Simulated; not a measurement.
# Bi4Pr2Au2, r2SCAN +U: a self-consistent calculation at fixed positions

Program: an electronic-structure code (development build), plane waves with its own PAW datasets. The cell is strained, with displaced atoms. It was generated, and needn't be a real material.

## Input

Lengths are in Å, energies in eV and positions fractional. Keys for the starting density, mixing and convergence are left out.

```yaml
crystal:
  lattice:
    - [4.687965, 0.012803, 0.0412]
    - [0.012803, 4.645731, -0.064782]
    - [0.087938, -0.138273, 9.871998]
  atoms:
    - { symbol: Bi, position: [0.198367, 0.292901, 0.811079] }
    - { symbol: Bi, position: [0.780664, 0.756228, 0.177611] }
    - { symbol: Pr, position: [0.787851, 0.676133, 0.742136], spin: 2.0 }
    - { symbol: Pr, position: [0.262587, 0.263591, 0.24637], spin: -2.0 }
    - { symbol: Bi, position: [0.737329, 0.275669, 0.513896] }
    - { symbol: Bi, position: [0.296274, 0.787956, 0.543439] }
    - { symbol: Au, position: [0.728074, 0.269085, 0.003861] }
    - { symbol: Au, position: [0.252693, 0.689911, 0.974264] }
kpoints:
  mp_grid: { grid: [4, 4, 2], shift: [0.0, 0.5, 0.0] }
magnetization:
  spin_polarized: true
scf:
  occupations: { method: fermi_dirac, width: 0.0897 }
hamiltonian:
  pseudopotentials: { kind: paw }
  xc: r2scan
  hubbard:
    projectors: all-electron-ortho-atomic
    sites: [{ species: Pr, l: f, u_eff: 7.0 }]
basis:
  ecutwfc: 500
```

## Result

- Free energy: -89869.8936 eV per cell, -11233.7367 eV per atom (its zero depends on the PAW datasets)
- Energy extrapolated to zero smearing: -89869.8596 eV per cell
- Valence electrons: 124
- k-points at the start of the run: 16
- Spin: collinear
- Total spin moment of the cell: about 0.0 μB

Electrons near each atom are the smooth valence density's integral over a sphere (radii in Å: Bi 1.40, Pr 1.40, Au 1.40). The spheres may overlap, only waves up to 11 Å⁻¹ are summed, and the values aren't ionic charges. The spin moments are the program's own, from other spheres that don't overlap.

| Atom | Electrons | Spin moment, μB |
|---|---|---|
| Bi 1 | 13.18 | 0.00 |
| Bi 2 | 12.94 | 0.01 |
| Pr 3 | 10.59 | 1.99 |
| Pr 4 | 10.28 | -2.06 |
| Bi 5 | 12.97 | 0.00 |
| Bi 6 | 12.96 | 0.00 |
| Au 7 | 17.89 | 0.00 |
| Au 8 | 18.02 | 0.00 |

Long-wave Fourier components of the smooth valence density, as its integral over the cell times exp(-iG·r), in electrons:

| h k l | d, Å | Re | Im |
|---|---|---|---|
| 0 0 1 | 9.868 | 19.6 | 7.90 |
| 0 0 2 | 4.934 | 18.4 | -6.14 |
| 1 0 0 | 4.687 | 0.63 | 0.57 |
| 0 1 0 | 4.644 | -13.9 | -1.54 |
| 1 0 1 | 4.263 | 10.9 | 2.54 |
| 0 1 -1 | 4.248 | -7.82 | 5.96 |
| 1 0 -1 | 4.205 | -3.78 | -3.46 |
| 0 1 1 | 4.157 | -9.13 | -6.58 |
| 0 1 -2 | 3.430 | -12.6 | 2.49 |
| 1 0 2 | 3.429 | 6.06 | 4.86 |
| 1 0 -2 | 3.369 | -23.9 | 0.83 |
| 0 1 2 | 3.336 | 10.9 | -5.13 |
| 1 1 0 | 3.309 | 11.4 | 0.70 |
| 1 -1 0 | 3.289 | -14.5 | -0.51 |

This state isn't known to be the ground state. An open f shell has many self-consistent states, and a run often ends in a higher one.
